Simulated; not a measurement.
# S2C6, PBE with spin-orbit coupling: a self-consistent calculation at fixed positions

Program: an electronic-structure code (development build), plane waves with its own PAW datasets. The cell is a known structure type with other elements put in, at an estimated volume, with no exact symmetry. It was generated, and needn't be a real material.

## Input

Lengths are in Å, energies in eV and positions fractional. Keys for the starting density, mixing and convergence are left out.

```yaml
crystal:
  lattice:
    - [4.19754262, -0.00884855, -0.00143658]
    - [-0.00884855, 4.19533274, 0.00138456]
    - [-0.00143658, 0.00138456, 4.19617408]
  atoms:
    - { symbol: S, position: [0.996504, 0.979007, 0.01286] }
    - { symbol: S, position: [0.498331, 0.495278, 0.524858] }
    - { symbol: C, position: [0.254107, 0.010165, 0.491438] }
    - { symbol: C, position: [0.4878, 0.756869, 0.995409] }
    - { symbol: C, position: [0.754276, 0.0229, 0.488858] }
    - { symbol: C, position: [0.494101, 0.269243, 0.994323] }
    - { symbol: C, position: [0.994373, 0.493537, 0.734609] }
    - { symbol: C, position: [0.014578, 0.486124, 0.222328] }
kpoints:
  mp_grid: { grid: [4, 4, 4], shift: [0.0, 0.0, 0.0] }
magnetization:
  noncollinear: true
  spin_orbit: true
scf:
  occupations: { method: fermi_dirac }
hamiltonian:
  pseudopotentials: { kind: paw_fr }
  xc: pbe
basis:
  ecutwfc: 420
```

## Result

- Free energy: -3279.6799 eV per cell, -409.9600 eV per atom (its zero depends on the PAW datasets)
- Energy extrapolated to zero smearing: -3279.6399 eV per cell
- Valence electrons: 36
- k-points at the start of the run: 36
- Spin: spinor wavefunctions, with every site's spin moment under 0.01 μB

Electrons near each atom are the smooth valence density's integral over a sphere (radii in Å: S 1.32, C 1.06). The spheres may overlap, only waves up to 11 Å⁻¹ are summed, and the values aren't ionic charges.

| Atom | Electrons |
|---|---|
| S 1 | 5.31 |
| S 2 | 5.34 |
| C 3 | 3.28 |
| C 4 | 3.30 |
| C 5 | 3.28 |
| C 6 | 3.29 |
| C 7 | 3.30 |
| C 8 | 3.29 |

Long-wave Fourier components of the smooth valence density, as its integral over the cell times exp(-iG·r), in electrons:

| h k l | d, Å | Re | Im |
|---|---|---|---|
| 1 0 0 | 4.197 | 0.00 | -0.44 |
| 0 0 1 | 4.196 | 0.26 | 0.14 |
| 0 1 0 | 4.195 | -0.27 | -0.56 |
| 1 -1 0 | 2.974 | 0.43 | 0.08 |
| 1 0 -1 | 2.969 | 0.83 | 0.46 |
| 0 1 1 | 2.968 | 0.09 | -0.04 |
| 1 0 1 | 2.967 | 0.40 | -0.86 |
| 0 1 -1 | 2.966 | 0.24 | 1.64 |
| 1 1 0 | 2.961 | 0.87 | 0.28 |
| 1 -1 -1 | 2.427 | -0.22 | -0.16 |
| 1 -1 1 | 2.425 | 0.36 | 0.02 |
| 1 1 -1 | 2.419 | -0.21 | 0.09 |
| 1 1 1 | 2.419 | 0.09 | 0.29 |
| 2 0 0 | 2.099 | 4.34 | 0.32 |

This state isn't known to be the ground state.
